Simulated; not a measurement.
# SiCaF4Li2, r2SCAN: a self-consistent calculation at fixed positions

Program: an electronic-structure code (development build), plane waves with its own PAW datasets. The cell is a known structure type with other elements put in, then strained and with its atoms displaced. It was generated, and needn't be a real material.

## Input

Lengths are in Å, energies in eV and positions fractional. Keys for the starting density, mixing and convergence are left out.

```yaml
crystal:
  lattice:
    - [-2.570115, 2.498683, 3.422538]
    - [2.602109, -2.628015, 3.548071]
    - [2.581151, 2.639051, -3.523176]
  atoms:
    - { symbol: Si, position: [0.997976, 0.991867, 0.992054] }
    - { symbol: Ca, position: [0.495453, 0.49712, 0.986406] }
    - { symbol: F, position: [0.340043, 0.332289, 0.385206] }
    - { symbol: F, position: [0.679982, 0.056075, 0.000699] }
    - { symbol: F, position: [0.947577, 0.953004, 0.611143] }
    - { symbol: F, position: [0.052623, 0.662822, 0.994608] }
    - { symbol: Li, position: [0.753431, 0.248589, 0.502653] }
    - { symbol: Li, position: [0.244853, 0.745118, 0.489489] }
kpoints:
  mp_grid: { grid: [5, 4, 5], shift: [0.5, 0.5, 0.0] }
magnetization:
  spin_polarized: false
scf:
  occupations: { method: fermi_dirac }
  lower_state_search: "off"
hamiltonian:
  pseudopotentials: { kind: paw }
  xc: r2scan
basis:
  ecutwfc: 500
```

## Result

- Free energy: -6109.8678 eV per cell, -763.7335 eV per atom (its zero depends on the PAW datasets)
- Energy extrapolated to zero smearing: -6109.8005 eV per cell
- Valence electrons: 48
- k-points at the start of the run: 50
- Spin: not polarised

Electrons near each atom are the smooth valence density's integral over a sphere (radii in Å: Si 1.40, Ca 1.40, F 0.96, Li 1.40). The spheres may overlap, only waves up to 11 Å⁻¹ are summed, and the values aren't ionic charges.

| Atom | Electrons |
|---|---|
| Si 1 | 6.04 |
| Ca 2 | 8.55 |
| F 3 | 6.82 |
| F 4 | 6.85 |
| F 5 | 6.82 |
| F 6 | 6.83 |
| Li 7 | 3.33 |
| Li 8 | 3.21 |

Long-wave Fourier components of the smooth valence density, as its integral over the cell times exp(-iG·r), in electrons:

| h k l | d, Å | Re | Im |
|---|---|---|---|
| 0 1 -1 | 4.211 | -0.04 | 0.61 |
| 0 1 0 | 4.178 | 0.18 | -0.40 |
| 1 0 -1 | 4.140 | 0.70 | 0.09 |
| 1 0 0 | 4.060 | 0.65 | 0.15 |
| 0 0 1 | 3.656 | 6.56 | 0.62 |
| 1 -1 0 | 3.640 | 6.82 | 0.29 |
| 1 1 -1 | 3.483 | -0.51 | -0.03 |
| 1 -1 -1 | 2.591 | -5.98 | -0.01 |
| 1 -1 1 | 2.567 | -6.28 | 0.67 |
| 0 2 -1 | 2.560 | 7.84 | -17.1 |
| 1 1 -2 | 2.548 | 9.34 | 16.2 |
| 1 1 0 | 2.497 | 8.71 | 17.0 |
| 2 0 -1 | 2.475 | 6.72 | -16.3 |
| 1 -2 0 | 2.209 | -6.32 | 8.98 |

This state isn't known to be the ground state.
